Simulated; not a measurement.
# Ta3Te6, r2SCAN: a self-consistent calculation at fixed positions

Program: an electronic-structure code (development build), plane waves with its own PAW datasets. The cell is a crystal's, with a point defect. It was generated, and needn't be a real material.

## Input

Lengths are in Å, energies in eV and positions fractional. Keys for the starting density, mixing and convergence are left out.

```yaml
crystal:
  lattice:
    - [-0.002745, 3.539363, 0.002368]
    - [3.019818, -1.767664, 6.506567]
    - [6.355641, -0.009275, -6.516735]
  atoms:
    - { symbol: Ta, position: [0.007752, 0.975216, 0.674414] }
    - { symbol: Te, position: [0.990405, 0.99495, 0.287179] }
    - { symbol: Ta, position: [0.655186, 0.284828, 0.297765] }
    - { symbol: Ta, position: [0.356111, 0.713805, 0.702283] }
    - { symbol: Te, position: [0.278085, 0.56583, 0.373243] }
    - { symbol: Te, position: [0.697004, 0.408121, 0.609316] }
    - { symbol: Te, position: [0.031567, 0.015248, 0.988858] }
    - { symbol: Te, position: [0.614658, 0.306435, 0.029514] }
    - { symbol: Te, position: [0.368538, 0.715257, 0.991237] }
kpoints:
  mp_grid: { grid: [5, 3, 2], shift: [0.5, 0.0, 0.5] }
magnetization:
  spin_polarized: false
scf:
  occupations: { method: cold, width: 0.1458 }
  lower_state_search: "off"
hamiltonian:
  pseudopotentials: { kind: paw }
  xc: r2scan
basis:
  ecutwfc: 500
```

## Result

- Free energy: -71794.8977 eV per cell, -7977.2109 eV per atom (its zero depends on the PAW datasets)
- Energy extrapolated to zero smearing: -71794.8983 eV per cell
- Valence electrons: 135
- k-points at the start of the run: 15
- Spin: not polarised

Electrons near each atom are the smooth valence density's integral over a sphere (radii in Å: Ta 1.40, Te 1.40). The spheres may overlap, only waves up to 11 Å⁻¹ are summed, and the values aren't ionic charges.

| Atom | Electrons |
|---|---|
| Ta 1 | 11.10 |
| Te 2 | 14.33 |
| Ta 3 | 11.66 |
| Ta 4 | 11.52 |
| Te 5 | 14.41 |
| Te 6 | 14.34 |
| Te 7 | 14.47 |
| Te 8 | 14.46 |
| Te 9 | 14.33 |

Long-wave Fourier components of the smooth valence density, as the integral over the cell of the density times exp(-iG·r), in electrons:

| h k l | d, Å | Re | Im |
|---|---|---|---|
| 0 0 1 | 8.508 | 6.37 | -5.95 |
| 0 1 0 | 6.705 | 1.40 | -0.54 |
| 0 1 -1 | 6.511 | 33.2 | 1.13 |
| 0 1 1 | 4.539 | 1.88 | -0.32 |
| 0 1 -2 | 4.362 | -3.81 | -2.60 |
| 0 0 2 | 4.254 | 5.78 | -2.97 |
| 0 2 -1 | 3.584 | -12.0 | 1.53 |
| 1 -1 0 | 3.422 | 3.34 | -3.10 |
| 1 0 0 | 3.422 | -1.09 | -2.56 |
| 0 2 0 | 3.352 | 7.81 | 5.31 |
| 1 0 -1 | 3.282 | -4.39 | -0.37 |
| 1 -1 1 | 3.277 | 3.78 | -2.80 |
| 0 2 -2 | 3.255 | -25.7 | -5.08 |
| 0 1 2 | 3.124 | -12.1 | -1.82 |

This state isn't known to be the ground state.
